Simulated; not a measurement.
# Bi2O4Cl, r2SCAN: a self-consistent calculation at fixed positions

Program: an electronic-structure code (development build), plane waves with its own PAW datasets. The cell is a crystal's, with a point defect. It was generated, and needn't be a real material.

## Input

Lengths are in Å, energies in eV and positions fractional. Keys for the starting density, mixing and convergence are left out.

```yaml
crystal:
  lattice:
    - [3.766321, 0.008331, 0.013461]
    - [0.008331, 3.793081, 0.006563]
    - [0.030985, 0.015107, 8.68126]
  atoms:
    - { symbol: Bi, position: [0.501416, 0.490676, 0.724582] }
    - { symbol: Bi, position: [0.488075, 0.484952, 0.289162] }
    - { symbol: O, position: [0.510476, 0.012371, 0.832088] }
    - { symbol: O, position: [0.01829, 0.49016, 0.852022] }
    - { symbol: O, position: [0.512845, 0.98994, 0.157809] }
    - { symbol: O, position: [0.009761, 0.522245, 0.156961] }
    - { symbol: Cl, position: [0.013009, 0.012512, 0.508373] }
kpoints:
  mp_grid: { grid: [5, 5, 2], shift: [0.5, 0.5, 0.5] }
magnetization:
  spin_polarized: false
scf:
  occupations: { method: fermi_dirac }
  lower_state_search: "off"
hamiltonian:
  pseudopotentials: { kind: paw }
  xc: r2scan
total_charge: -1
basis:
  ecutwfc: 500
```

## Result

- Free energy: -28165.7034 eV per cell, -4023.6719 eV per atom (its zero depends on the PAW datasets)
- Energy extrapolated to zero smearing: -28165.6121 eV per cell
- Valence electrons: 62
- k-points at the start of the run: 25
- Spin: not polarised

Electrons near each atom are the smooth valence density's integral over a sphere (radii in Å: Bi 1.40, O 0.95, Cl 1.28). The spheres may overlap, only waves up to 11 Å⁻¹ are summed, and the values aren't ionic charges.

| Atom | Electrons |
|---|---|
| Bi 1 | 12.98 |
| Bi 2 | 12.85 |
| O 3 | 5.62 |
| O 4 | 5.55 |
| O 5 | 5.52 |
| O 6 | 5.53 |
| Cl 7 | 6.30 |

Long-wave Fourier components of the smooth valence density, as its integral over the cell times exp(-iG·r), in electrons:

| h k l | d, Å | Re | Im |
|---|---|---|---|
| 0 0 1 | 8.681 | 0.99 | 0.58 |
| 0 0 2 | 4.340 | -22.4 | 1.03 |
| 0 1 0 | 3.793 | -14.4 | -1.50 |
| 1 0 0 | 3.766 | -14.4 | -1.14 |
| 0 1 1 | 3.480 | 0.21 | 1.14 |
| 0 1 -1 | 3.471 | -1.95 | 0.44 |
| 1 0 1 | 3.464 | -0.32 | 0.05 |
| 1 0 -1 | 3.446 | 0.61 | 0.65 |
| 0 0 3 | 2.894 | -11.5 | -0.73 |
| 0 1 2 | 2.861 | 17.3 | -1.28 |
| 1 0 2 | 2.855 | 18.4 | -1.01 |
| 0 1 -2 | 2.851 | 14.2 | 2.57 |
| 1 0 -2 | 2.835 | 17.1 | 1.19 |
| 1 1 0 | 2.678 | 0.36 | 2.71 |

This state isn't known to be the ground state.
